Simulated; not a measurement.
# WBr6Rb2, a composed functional: a self-consistent calculation at fixed positions

Program: an electronic-structure code (development build), plane waves with its own PAW datasets. The cell is a known structure type with other elements put in, then strained and with its atoms displaced. It was generated, and needn't be a real material.

## Input

Lengths are in Å, energies in eV and positions fractional. Keys for the starting density, mixing and convergence are left out.

```yaml
crystal:
  lattice:
    - [0.003242, 5.189974, 4.979739]
    - [5.406454, -0.122621, 5.105602]
    - [5.366516, 5.2759, -0.082684]
  atoms:
    - { symbol: W, position: [0.005306, 0.010399, 0.004421] }
    - { symbol: Br, position: [0.755175, 0.239124, 0.245279] }
    - { symbol: Br, position: [0.231716, 0.75405, 0.23372] }
    - { symbol: Br, position: [0.248031, 0.756796, 0.753358] }
    - { symbol: Br, position: [0.768387, 0.229411, 0.754595] }
    - { symbol: Br, position: [0.240225, 0.251154, 0.747258] }
    - { symbol: Br, position: [0.766284, 0.758888, 0.238716] }
    - { symbol: Rb, position: [0.240576, 0.257162, 0.253017] }
    - { symbol: Rb, position: [0.752987, 0.760133, 0.749507] }
kpoints:
  mp_grid: { grid: [3, 3, 3], shift: [0.5, 0.0, 0.0] }
magnetization:
  spin_polarized: false
scf:
  occupations: { method: fermi_dirac }
  lower_state_search: "off"
hamiltonian:
  pseudopotentials: { kind: paw }
  xc: { exchange: rpw86, correlation: pbe }
basis:
  ecutwfc: 420
```

## Result

- Free energy: -33981.9358 eV per cell, -3775.7706 eV per atom (its zero depends on the PAW datasets)
- Energy extrapolated to zero smearing: -33981.7876 eV per cell
- Valence electrons: 74
- k-points at the start of the run: 14
- Spin: not polarised

Electrons near each atom are the smooth valence density's integral over a sphere (radii in Å: W 1.40, Br 1.40, Rb 1.40). The spheres may overlap, only waves up to 11 Å⁻¹ are summed, and the values aren't ionic charges.

| Atom | Electrons |
|---|---|
| W 1 | 12.34 |
| Br 2 | 6.11 |
| Br 3 | 6.17 |
| Br 4 | 6.07 |
| Br 5 | 6.11 |
| Br 6 | 6.16 |
| Br 7 | 6.14 |
| Rb 8 | 7.43 |
| Rb 9 | 7.43 |

Long-wave Fourier components of the smooth valence density, as its integral over the cell times exp(-iG·r), in electrons:

| h k l | d, Å | Re | Im |
|---|---|---|---|
| 0 1 0 | 6.175 | 13.6 | -0.67 |
| 0 0 1 | 6.114 | 12.8 | -0.21 |
| 1 1 1 | 5.981 | 13.6 | -1.19 |
| 1 0 0 | 5.975 | 14.5 | -0.37 |
| 0 1 1 | 5.385 | 8.22 | 0.69 |
| 1 0 1 | 5.291 | 8.40 | -1.03 |
| 1 1 0 | 5.081 | 8.11 | 0.46 |
| 1 -1 0 | 3.787 | 11.6 | 1.78 |
| 1 1 2 | 3.761 | 11.4 | -2.72 |
| 0 1 -1 | 3.740 | 11.5 | -0.28 |
| 1 2 1 | 3.710 | 11.1 | -1.48 |
| 1 0 -1 | 3.681 | 11.3 | 0.58 |
| 2 1 1 | 3.593 | 11.3 | -2.07 |
| 0 2 1 | 3.250 | 7.54 | -1.20 |

This state isn't known to be the ground state.
